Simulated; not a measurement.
# SrSb2O6, r2SCAN: a self-consistent calculation at fixed positions

Program: an electronic-structure code (development build), plane waves with its own PAW datasets. The cell is strained, with displaced atoms. It was generated, and needn't be a real material.

## Input

Lengths are in Å, energies in eV and positions fractional. Keys for the starting density, mixing and convergence are left out.

```yaml
crystal:
  lattice:
    - [2.579172, 4.450978, 0.109741]
    - [-2.781347, 4.567704, 0.018991]
    - [0.092359, 0.075642, 5.539252]
  atoms:
    - { symbol: Sr, position: [0.001276, 0.995826, 0.997714] }
    - { symbol: Sb, position: [0.33985, 0.338522, 0.504043] }
    - { symbol: Sb, position: [0.672064, 0.664298, 0.499447] }
    - { symbol: O, position: [0.362816, 0.622471, 0.310732] }
    - { symbol: O, position: [0.009296, 0.383181, 0.302043] }
    - { symbol: O, position: [0.632356, 0.992563, 0.299211] }
    - { symbol: O, position: [0.008956, 0.619323, 0.693786] }
    - { symbol: O, position: [0.631378, 0.372796, 0.68696] }
    - { symbol: O, position: [0.375578, 0.00122, 0.702042] }
kpoints:
  mp_grid: { grid: [4, 4, 3], shift: [0.0, 0.0, 0.0] }
magnetization:
  spin_polarized: false
scf:
  occupations: { method: gaussian, width: 0.0142 }
  lower_state_search: "off"
hamiltonian:
  pseudopotentials: { kind: paw }
  xc: r2scan
basis:
  ecutwfc: 500
```

## Result

- Free energy: -19967.4950 eV per cell, -2218.6106 eV per atom (its zero depends on the PAW datasets)
- Energy extrapolated to zero smearing: -19967.4950 eV per cell
- Valence electrons: 76
- k-points at the start of the run: 26
- Spin: not polarised

Electrons near each atom are the smooth valence density's integral over a sphere (radii in Å: Sr 1.40, Sb 1.40, O 0.95). The spheres may overlap, only waves up to 11 Å⁻¹ are summed, and the values aren't ionic charges.

| Atom | Electrons |
|---|---|
| Sr 1 | 7.97 |
| Sb 2 | 14.15 |
| Sb 3 | 13.91 |
| O 4 | 5.82 |
| O 5 | 5.81 |
| O 6 | 5.78 |
| O 7 | 5.84 |
| O 8 | 5.84 |
| O 9 | 5.77 |

Long-wave Fourier components of the smooth valence density, as its integral over the cell times exp(-iG·r), in electrons:

| h k l | d, Å | Re | Im |
|---|---|---|---|
| 0 0 1 | 5.535 | -28.2 | 0.28 |
| 0 1 0 | 4.696 | -9.81 | 0.45 |
| 1 0 0 | 4.515 | -8.36 | -0.22 |
| 1 1 0 | 4.505 | -8.79 | 1.53 |
| 0 1 -1 | 3.608 | 17.3 | -0.21 |
| 1 0 1 | 3.576 | 16.8 | -0.67 |
| 0 1 1 | 3.554 | 18.4 | 0.17 |
| 1 1 1 | 3.545 | 16.2 | -0.35 |
| 1 1 -1 | 3.445 | 14.5 | -1.09 |
| 1 0 -1 | 3.426 | 15.9 | 0.06 |
| 0 0 2 | 2.768 | 0.79 | -0.44 |
| 1 -1 0 | 2.677 | 7.59 | -0.04 |
| 1 2 0 | 2.671 | 8.13 | -1.15 |
| 2 1 0 | 2.571 | 7.97 | -0.76 |

This state isn't known to be the ground state.
